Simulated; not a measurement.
# Pd4In4Ni4, PBE: a self-consistent calculation at fixed positions

Program: an electronic-structure code (development build), plane waves with its own PAW datasets. The cell is a known structure type with other elements put in, then strained and with its atoms displaced. It was generated, and needn't be a real material.

## Input

Lengths are in Å, energies in eV and positions fractional. Keys for the starting density, mixing and convergence are left out.

```yaml
crystal:
  lattice:
    - [6.459011, 0.054555, -0.133698]
    - [0.032584, 4.1508, -0.045311]
    - [-0.15257, -0.086571, 7.857478]
  atoms:
    - { symbol: Pd, position: [0.149077, 0.227486, 0.067403] }
    - { symbol: Pd, position: [0.352952, 0.753587, 0.561381] }
    - { symbol: Pd, position: [0.639262, 0.242023, 0.435833] }
    - { symbol: Pd, position: [0.86711, 0.713547, 0.946261] }
    - { symbol: In, position: [0.274124, 0.253374, 0.376949] }
    - { symbol: In, position: [0.229136, 0.756036, 0.863403] }
    - { symbol: In, position: [0.770906, 0.256902, 0.13243] }
    - { symbol: In, position: [0.731756, 0.737419, 0.62043] }
    - { symbol: Ni, position: [0.030818, 0.23677, 0.68111] }
    - { symbol: Ni, position: [0.463448, 0.740566, 0.182691] }
    - { symbol: Ni, position: [0.536022, 0.266781, 0.82193] }
    - { symbol: Ni, position: [0.96325, 0.746975, 0.338864] }
kpoints:
  mp_grid: { grid: [3, 4, 3], shift: [0.0, 0.5, 0.5] }
magnetization:
  spin_polarized: false
scf:
  occupations: { method: fermi_dirac }
  lower_state_search: "off"
hamiltonian:
  pseudopotentials: { kind: paw }
  xc: pbe
basis:
  ecutwfc: 420
```

## Result

- Free energy: -73640.2377 eV per cell, -6136.6865 eV per atom (its zero depends on the PAW datasets)
- Energy extrapolated to zero smearing: -73640.0937 eV per cell
- Valence electrons: 196
- k-points at the start of the run: 18
- Spin: not polarised

Electrons near each atom are the smooth valence density's integral over a sphere (radii in Å: Pd 1.40, In 1.40, Ni 1.38). The spheres may overlap, only waves up to 11 Å⁻¹ are summed, and the values aren't ionic charges.

| Atom | Electrons |
|---|---|
| Pd 1 | 17.43 |
| Pd 2 | 17.50 |
| Pd 3 | 17.53 |
| Pd 4 | 17.42 |
| In 5 | 11.79 |
| In 6 | 11.72 |
| In 7 | 11.69 |
| In 8 | 11.70 |
| Ni 9 | 17.18 |
| Ni 10 | 17.17 |
| Ni 11 | 17.15 |
| Ni 12 | 17.18 |

Long-wave Fourier components of the smooth valence density, as its integral over the cell times exp(-iG·r), in electrons:

| h k l | d, Å | Re | Im |
|---|---|---|---|
| 0 0 1 | 7.851 | -2.97 | -0.73 |
| 1 0 0 | 6.455 | 0.40 | -0.93 |
| 1 0 -1 | 5.086 | 10.2 | -2.16 |
| 1 0 1 | 4.891 | 11.7 | 1.03 |
| 0 1 0 | 4.150 | -2.76 | -0.13 |
| 0 0 2 | 3.926 | 2.19 | 1.22 |
| 0 1 -1 | 3.702 | -10.1 | -1.16 |
| 0 1 1 | 3.637 | 4.56 | -3.14 |
| 1 1 0 | 3.516 | 2.92 | -3.48 |
| 1 -1 0 | 3.466 | 0.83 | -6.57 |
| 1 0 -2 | 3.415 | 7.76 | 1.17 |
| 1 0 2 | 3.296 | -2.19 | 1.41 |
| 1 1 -1 | 3.257 | -8.48 | -6.76 |
| 2 0 0 | 3.227 | 9.55 | 1.84 |

This state isn't known to be the ground state.
